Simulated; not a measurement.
# FZn, a composed functional: a self-consistent calculation at fixed positions

Program: an electronic-structure code (development build), plane waves with its own PAW datasets. The cell is a known structure type with other elements put in, then strained and with its atoms displaced. It was generated, and needn't be a real material.

## Input

Lengths are in Å, energies in eV and positions fractional. Keys for the starting density, mixing and convergence are left out.

```yaml
crystal:
  lattice:
    - [2.85709, -0.052186, -0.002207]
    - [-0.052186, 2.90506, 0.028756]
    - [-0.002207, 0.028756, 2.921943]
  atoms:
    - { symbol: F, position: [0.949581, 0.976268, 0.95488] }
    - { symbol: Zn, position: [0.509239, 0.506105, 0.575127] }
kpoints:
  mp_grid: { grid: [6, 6, 6], shift: [0.5, 0.0, 0.0] }
magnetization:
  spin_polarized: false
scf:
  occupations: { method: fermi_dirac }
  lower_state_search: "off"
hamiltonian:
  pseudopotentials: { kind: paw }
  xc: { exchange: r2scan, correlation: pbesol }
basis:
  ecutwfc: 500
```

## Result

- Free energy: -4141.0624 eV per cell, -2070.5312 eV per atom (its zero depends on the PAW datasets)
- Energy extrapolated to zero smearing: -4141.0488 eV per cell
- Valence electrons: 19
- k-points at the start of the run: 108
- Spin: not polarised

Electrons near each atom are the smooth valence density's integral over a sphere (radii in Å: F 0.96, Zn 1.40). The spheres may overlap, only waves up to 11 Å⁻¹ are summed, and the values aren't ionic charges.

| Atom | Electrons |
|---|---|
| F 1 | 6.72 |
| Zn 2 | 10.93 |

Long-wave Fourier components of the smooth valence density, as its integral over the cell times exp(-iG·r), in electrons:

| h k l | d, Å | Re | Im |
|---|---|---|---|
| 0 0 1 | 2.921 | -2.20 | 5.24 |
| 0 1 0 | 2.903 | -2.91 | 1.11 |
| 1 0 0 | 2.856 | -3.08 | 2.12 |
| 0 1 1 | 2.080 | 9.61 | -1.49 |
| 1 -1 0 | 2.074 | 10.7 | 0.57 |
| 1 0 -1 | 2.043 | 10.1 | 2.78 |
| 1 0 1 | 2.041 | 9.04 | -0.99 |
| 0 1 -1 | 2.039 | 10.0 | 2.20 |
| 1 1 0 | 2.000 | 10.0 | 1.19 |
| 1 -1 -1 | 1.703 | -1.85 | -2.84 |
| 1 -1 1 | 1.679 | -2.05 | 4.01 |
| 1 1 1 | 1.660 | -2.35 | 5.09 |
| 1 1 -1 | 1.641 | -2.04 | -1.44 |
| 0 0 2 | 1.461 | 4.94 | -2.52 |

This state isn't known to be the ground state.
